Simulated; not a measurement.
# VRh, r2SCANh: a self-consistent calculation at fixed positions

Program: an electronic-structure code (development build), plane waves with its own PAW datasets. The cell is a known structure type with other elements put in, at an estimated volume. It was generated, and needn't be a real material.

## Input

Lengths are in Å, energies in eV and positions fractional. Keys for the starting density, mixing and convergence are left out.

```yaml
crystal:
  lattice:
    - [2.933064, 0.0, 0.0]
    - [0.0, 2.933064, 0.0]
    - [0.0, 0.0, 3.114388]
  atoms:
    - { symbol: V, position: [0.5, 0.5, 0.5] }
    - { symbol: Rh, position: [0.0, 0.0, 0.0] }
kpoints:
  mp_grid: { grid: [4, 4, 4], shift: [0, 0, 0] }
magnetization:
  spin_polarized: false
scf:
  occupations: { method: fermi_dirac }
hamiltonian:
  pseudopotentials: { kind: paw }
  xc: r2scanh
basis:
  ecutwfc: 500
```

## Result

The hybrid ran on the mesh above. Its free energy and density were then corrected to a 6×6×6 mesh, by adding the change that an r2SCAN run showed between the two meshes.

- Free energy: -9331.0925 eV per cell, -4665.5462 eV per atom (its zero depends on the PAW datasets)
- Valence electrons: 30
- k-points at the start of the run: 18
- Spin: not polarised

Electrons near each atom are the smooth valence density's integral over a sphere (radii in Å: V 1.40, Rh 1.40). The spheres may overlap, only waves up to 11 Å⁻¹ are summed, and the values aren't ionic charges.

| Atom | Electrons |
|---|---|
| V 1 | 12.44 |
| Rh 2 | 16.60 |

Long-wave Fourier components of the smooth valence density, as its integral over the cell times exp(-iG·r), in electrons:

| h k l | d, Å | Re | Im |
|---|---|---|---|
| 0 0 1 | 3.114 | 2.53 | 0.00 |
| 0 1 0 | 2.933 | 2.37 | 0.00 |
| 1 0 0 | 2.933 | 2.37 | 0.00 |
| 0 1 1 | 2.135 | 13.4 | 0.00 |
| 0 1 -1 | 2.135 | 13.4 | 0.00 |
| 1 0 1 | 2.135 | 13.4 | 0.00 |
| 1 0 -1 | 2.135 | 13.4 | 0.00 |
| 1 1 0 | 2.074 | 12.8 | 0.00 |
| 1 -1 0 | 2.074 | 12.8 | 0.00 |
| 1 1 1 | 1.726 | 0.44 | 0.00 |
| 1 1 -1 | 1.726 | 0.44 | 0.00 |
| 1 -1 1 | 1.726 | 0.44 | 0.00 |
| 1 -1 -1 | 1.726 | 0.44 | 0.00 |
| 0 0 2 | 1.557 | 8.02 | 0.00 |

This state isn't known to be the ground state.
